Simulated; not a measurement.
# ZnBi2, a composed functional: a self-consistent calculation at fixed positions

Program: an electronic-structure code (development build), plane waves with its own PAW datasets. The cell is a known structure type with other elements put in, at an estimated volume. It was generated, and needn't be a real material.

## Input

Lengths are in Å, energies in eV and positions fractional. Keys for the starting density, mixing and convergence are left out.

```yaml
crystal:
  lattice:
    - [3.956314, 0.0, 0.0]
    - [-1.978157, 3.426271, 0.0]
    - [-1.978157, 1.14209, 6.671435]
  atoms:
    - { symbol: Zn, position: [0.0, 0.0, 0.0] }
    - { symbol: Bi, position: [0.25, 0.75, 0.75] }
    - { symbol: Bi, position: [0.75, 0.25, 0.25] }
kpoints:
  mp_grid: { grid: [3, 3, 2], shift: [0, 0, 0] }
magnetization:
  spin_polarized: false
scf:
  occupations: { method: fermi_dirac, width: 0.024 }
hamiltonian:
  pseudopotentials: { kind: paw }
  xc: { exchange: pbe, correlation: pbe, exx: { coeff: 0.128 } }
basis:
  ecutwfc: 420
```

## Result

The hybrid ran on the mesh above. Its free energy and density were then corrected to a 5×5×3 mesh, by adding the change that a PBE run showed between the two meshes.

- Free energy: -28111.8873 eV per cell, -9370.6291 eV per atom (its zero depends on the PAW datasets)
- Valence electrons: 42
- k-points at the start of the run: 8
- Spin: not polarised

Electrons near each atom are the smooth valence density's integral over a sphere (radii in Å: Zn 1.40, Bi 1.40). The spheres may overlap, only waves up to 11 Å⁻¹ are summed, and the values aren't ionic charges.

| Atom | Electrons |
|---|---|
| Zn 1 | 11.28 |
| Bi 2 | 12.72 |
| Bi 3 | 12.72 |

Long-wave Fourier components of the smooth valence density, as its integral over the cell times exp(-iG·r), in electrons:

| h k l | d, Å | Re | Im |
|---|---|---|---|
| 0 0 1 | 6.671 | 11.0 | 0.00 |
| 0 1 0 | 3.377 | 8.95 | 0.00 |
| 1 0 0 | 3.377 | 8.95 | 0.00 |
| 1 -1 -1 | 3.377 | 8.98 | 0.00 |
| 0 0 2 | 3.336 | -8.53 | 0.00 |
| 0 1 1 | 3.241 | -8.21 | 0.00 |
| 1 0 -1 | 3.241 | -8.21 | 0.00 |
| 1 -1 0 | 3.241 | -8.25 | 0.00 |
| 1 -1 -2 | 2.827 | 22.7 | 0.00 |
| 0 1 -1 | 2.827 | 22.8 | 0.00 |
| 1 0 1 | 2.827 | 22.8 | 0.00 |
| 1 0 -2 | 2.603 | 7.71 | 0.00 |
| 0 1 2 | 2.603 | 7.71 | 0.00 |
| 1 -1 1 | 2.603 | 7.71 | 0.00 |

This state isn't known to be the ground state.
